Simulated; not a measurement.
# Mo2S4, a composed functional: a self-consistent calculation at fixed positions

Program: an electronic-structure code (development build), plane waves with its own PAW datasets. The cell is strained, with displaced atoms. It was generated, and needn't be a real material.

## Input

Lengths are in Å, energies in eV and positions fractional. Keys for the starting density, mixing and convergence are left out.

```yaml
crystal:
  lattice:
    - [4.712369, 2.712324, -0.032649]
    - [-1.581801, 2.731397, 0.019242]
    - [1.520623, 0.918101, 6.060617]
  atoms:
    - { symbol: Mo, position: [0.952652, 0.02676, 0.020165] }
    - { symbol: Mo, position: [0.436364, 0.554056, 0.005564] }
    - { symbol: S, position: [0.172585, 0.491857, 0.750272] }
    - { symbol: S, position: [0.814079, 0.909548, 0.746052] }
    - { symbol: S, position: [0.090685, 0.487071, 0.299236] }
    - { symbol: S, position: [0.598344, 0.96593, 0.229164] }
kpoints:
  mp_grid: { grid: [2, 4, 2], shift: [0, 0, 0] }
magnetization:
  spin_polarized: false
scf:
  occupations: { method: gaussian, width: 0.1155 }
hamiltonian:
  pseudopotentials: { kind: paw }
  xc:
    exchange: pbe
    correlation: pbe
    exx: { coeff: 0.126, omega: 0.101 }
basis:
  ecutwfc: 420
```

## Result

The hybrid ran on the mesh above. Its free energy and density were then corrected to a 4×6×3 mesh, by adding the change that a PBE run showed between the two meshes.

- Free energy: -13522.9936 eV per cell, -2253.8323 eV per atom (its zero depends on the PAW datasets)
- Valence electrons: 52
- k-points at the start of the run: 12
- Spin: not polarised

Electrons near each atom are the smooth valence density's integral over a sphere (radii in Å: Mo 1.40, S 1.32). The spheres may overlap, only waves up to 11 Å⁻¹ are summed, and the values aren't ionic charges.

| Atom | Electrons |
|---|---|
| Mo 1 | 13.52 |
| Mo 2 | 12.86 |
| S 3 | 5.59 |
| S 4 | 5.68 |
| S 5 | 5.43 |
| S 6 | 5.93 |

Long-wave Fourier components of the smooth valence density, as its integral over the cell times exp(-iG·r), in electrons:

| h k l | d, Å | Re | Im |
|---|---|---|---|
| 0 0 1 | 6.071 | 22.6 | -1.69 |
| 1 0 0 | 5.227 | 4.38 | -0.71 |
| 1 0 1 | 4.644 | -0.93 | 2.51 |
| 1 0 -1 | 3.511 | -1.15 | -2.20 |
| 0 1 0 | 3.156 | -0.01 | 3.06 |
| 0 0 2 | 3.035 | 5.36 | -1.76 |
| 1 0 2 | 3.010 | -0.16 | -0.64 |
| 0 1 1 | 2.814 | 0.42 | 0.27 |
| 0 1 -1 | 2.787 | 2.09 | 2.31 |
| 1 -1 0 | 2.709 | 8.89 | 13.8 |
| 1 1 0 | 2.695 | 8.28 | 7.08 |
| 2 0 1 | 2.684 | 7.10 | 3.85 |
| 1 1 1 | 2.615 | 11.4 | 2.17 |
| 2 0 0 | 2.613 | 8.90 | 4.54 |

This state isn't known to be the ground state.
